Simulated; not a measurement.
# HgSe, PBE: a self-consistent calculation at fixed positions

Program: an electronic-structure code (development build), plane waves with its own PAW datasets. The cell is a known structure type with other elements put in, then strained and with its atoms displaced. It was generated, and needn't be a real material.

## Input

Lengths are in Å, energies in eV and positions fractional. Keys for the starting density, mixing and convergence are left out.

```yaml
crystal:
  lattice:
    - [0.015728, 3.121981, 3.18047]
    - [3.002606, -0.001689, 3.197886]
    - [2.958609, 3.0954, 0.042309]
  atoms:
    - { symbol: Hg, position: [0.989077, 0.993716, 0.012686] }
    - { symbol: Se, position: [0.261752, 0.250858, 0.277349] }
kpoints:
  mp_grid: { grid: [5, 5, 5], shift: [0.0, 0.0, 0.5] }
magnetization:
  spin_polarized: false
scf:
  occupations: { method: fermi_dirac }
  lower_state_search: "off"
hamiltonian:
  pseudopotentials: { kind: paw }
  xc: pbe
basis:
  ecutwfc: 420
```

## Result

- Free energy: -19282.8933 eV per cell, -9641.4466 eV per atom (its zero depends on the PAW datasets)
- Energy extrapolated to zero smearing: -19282.8925 eV per cell
- Valence electrons: 36
- k-points at the start of the run: 63
- Spin: not polarised

Electrons near each atom are the smooth valence density's integral over a sphere (radii in Å: Hg 1.40, Se 1.40). The spheres may overlap, only waves up to 11 Å⁻¹ are summed, and the values aren't ionic charges.

| Atom | Electrons |
|---|---|
| Hg 1 | 18.59 |
| Se 2 | 15.03 |

Long-wave Fourier components of the smooth valence density, as its integral over the cell times exp(-iG·r), in electrons:

| h k l | d, Å | Re | Im |
|---|---|---|---|
| 0 1 0 | 3.582 | 14.1 | -11.5 |
| 1 1 1 | 3.577 | 17.1 | 12.0 |
| 1 0 0 | 3.554 | 13.2 | -11.0 |
| 0 0 1 | 3.513 | 11.9 | -12.9 |
| 1 1 0 | 3.167 | 1.74 | 2.30 |
| 1 0 1 | 3.109 | 2.06 | 2.57 |
| 0 1 1 | 2.972 | 1.76 | 1.41 |
| 2 1 1 | 2.228 | 17.2 | -1.83 |
| 0 1 -1 | 2.210 | 17.4 | 2.48 |
| 1 2 1 | 2.189 | 17.0 | -1.52 |
| 1 -1 0 | 2.159 | 17.1 | -0.31 |
| 1 0 -1 | 2.147 | 16.9 | 2.10 |
| 1 1 2 | 2.139 | 16.2 | -3.81 |
| 2 2 1 | 1.908 | 4.72 | -5.98 |

This state isn't known to be the ground state.
